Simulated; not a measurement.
# NbCrF6, r2SCAN: a self-consistent calculation at fixed positions

Program: an electronic-structure code (development build), plane waves with its own PAW datasets. The cell matches entry 4030623 of the Crystallography Open Database, at 1.008 times its volume per atom.

## Input

Lengths are in Å, energies in eV and positions fractional. Keys for the starting density, mixing and convergence are left out.

```yaml
crystal:
  lattice:
    - [0.0, 5.554106, 0.0]
    - [5.554106, 0.0, 0.0]
    - [2.777053, 2.777053, -4.237109]
  atoms:
    - { symbol: Nb, position: [0.0, 0.0, 0.0] }
    - { symbol: Cr, position: [0.5, 0.5, 0.0] }
    - { symbol: F, position: [0.244, 0.244, 0.0] }
    - { symbol: F, position: [0.244, 0.756, 0.0] }
    - { symbol: F, position: [0.756, 0.756, 0.0] }
    - { symbol: F, position: [0.756, 0.244, 0.0] }
    - { symbol: F, position: [0.216, 0.216, 0.568] }
    - { symbol: F, position: [0.784, 0.784, 0.432] }
kpoints:
  mp_grid: { grid: [4, 4, 4], shift: [0.0, 0.0, 0.0] }
magnetization:
  spin_polarized: false
scf:
  occupations: { method: fermi_dirac, width: 0.0103 }
  lower_state_search: "off"
hamiltonian:
  pseudopotentials: { kind: paw }
  xc: r2scan
basis:
  ecutwfc: 500
```

## Result

- Free energy: -12807.9953 eV per cell, -1600.9994 eV per atom (its zero depends on the PAW datasets)
- Energy extrapolated to zero smearing: -12807.9922 eV per cell
- Valence electrons: 69
- k-points at the start of the run: 13
- Spin: not polarised

Electrons near each atom are the smooth valence density's integral over a sphere (radii in Å: Nb 1.40, Cr 1.40, F 0.96). The spheres may overlap, only waves up to 11 Å⁻¹ are summed, and the values aren't ionic charges.

| Atom | Electrons |
|---|---|
| Nb 1 | 12.66 |
| Cr 2 | 13.29 |
| F 3 | 6.81 |
| F 4 | 6.81 |
| F 5 | 6.81 |
| F 6 | 6.81 |
| F 7 | 6.81 |
| F 8 | 6.81 |

Long-wave Fourier components of the smooth valence density, as its integral over the cell times exp(-iG·r), in electrons:

| h k l | d, Å | Re | Im |
|---|---|---|---|
| 0 1 0 | 4.645 | 1.47 | 0.00 |
| 0 1 1 | 4.645 | 1.47 | 0.00 |
| 1 0 0 | 4.645 | 1.47 | 0.00 |
| 1 0 1 | 4.645 | 1.47 | 0.00 |
| 0 0 1 | 4.237 | 33.4 | 0.00 |
| 1 1 1 | 3.927 | 31.3 | 0.00 |
| 1 -1 0 | 3.927 | 31.3 | 0.00 |
| 1 1 0 | 2.880 | 5.75 | 0.00 |
| 1 1 2 | 2.880 | 5.75 | 0.00 |
| 1 -1 1 | 2.880 | 5.75 | 0.00 |
| 1 -1 -1 | 2.880 | 5.75 | 0.00 |
| 0 2 1 | 2.777 | 4.57 | 0.00 |
| 2 0 1 | 2.777 | 4.57 | 0.00 |
| 0 1 2 | 2.518 | -8.02 | 0.00 |

This state isn't known to be the ground state.
